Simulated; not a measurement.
# EuSi2Hf2, r2SCANh: a self-consistent calculation at fixed positions

Program: an electronic-structure code (development build), plane waves with its own PAW datasets. The cell is a known structure type with other elements put in, then strained and with its atoms displaced. It was generated, and needn't be a real material.

## Input

Lengths are in Å, energies in eV and positions fractional. Keys for the starting density, mixing and convergence are left out.

```yaml
crystal:
  lattice:
    - [-0.132654, 4.312902, 0.06282]
    - [4.300148, -0.132654, 0.137885]
    - [1.912694, 2.012192, -5.228361]
  atoms:
    - { symbol: Eu, position: [0.985747, 0.020715, 0.996319], spin: 7.0 }
    - { symbol: Si, position: [0.370776, 0.36323, 0.237518] }
    - { symbol: Si, position: [0.635044, 0.63479, 0.734777] }
    - { symbol: Hf, position: [0.748014, 0.272129, 0.470645] }
    - { symbol: Hf, position: [0.245913, 0.730881, 0.494883] }
kpoints:
  mp_grid: { grid: [3, 3, 2], shift: [0, 0, 0] }
magnetization:
  spin_polarized: true
scf:
  occupations: { method: fermi_dirac }
hamiltonian:
  pseudopotentials: { kind: paw }
  xc: r2scanh
basis:
  ecutwfc: 500
```

## Result

The hybrid ran on the mesh above. Its free energy and density were then corrected to a 5×5×4 mesh, by adding the change that an r2SCAN run showed between the two meshes.

- Free energy: -41520.6240 eV per cell, -8304.1248 eV per atom (its zero depends on the PAW datasets)
- Valence electrons: 77
- k-points at the start of the run: 10
- Spin: collinear
- Total spin moment of the cell: about 7.2 μB

Electrons near each atom are the smooth valence density's integral over a sphere (radii in Å: Eu 1.40, Si 1.40, Hf 1.40). The spheres may overlap, only waves up to 11 Å⁻¹ are summed, and the values aren't ionic charges. The spin moments are the program's own, from other spheres that don't overlap.

| Atom | Electrons | Spin moment, μB |
|---|---|---|
| Eu 1 | 14.88 | 6.79 |
| Si 2 | 3.90 | -0.03 |
| Si 3 | 3.83 | -0.03 |
| Hf 4 | 24.38 | 0.02 |
| Hf 5 | 24.36 | 0.01 |

Long-wave Fourier components of the smooth valence density, as its integral over the cell times exp(-iG·r), in electrons:

| h k l | d, Å | Re | Im |
|---|---|---|---|
| 0 0 1 | 5.319 | -31.0 | -4.55 |
| 0 1 0 | 4.070 | 3.95 | -1.56 |
| 1 0 0 | 4.036 | 9.52 | 1.14 |
| 1 0 1 | 3.947 | 11.7 | 1.50 |
| 0 1 1 | 3.889 | 11.0 | -1.32 |
| 1 -1 0 | 3.138 | -23.0 | 1.13 |
| 1 1 1 | 2.946 | -22.3 | -4.04 |
| 0 1 -1 | 2.825 | 17.5 | -2.35 |
| 1 0 -1 | 2.781 | 7.81 | 0.68 |
| 1 -1 1 | 2.732 | 40.2 | 6.50 |
| 1 0 2 | 2.695 | 5.35 | 0.28 |
| 1 -1 -1 | 2.674 | 40.4 | -0.82 |
| 0 0 2 | 2.659 | 37.9 | 6.93 |
| 1 1 0 | 2.654 | 40.0 | -0.03 |

This state isn't known to be the ground state.
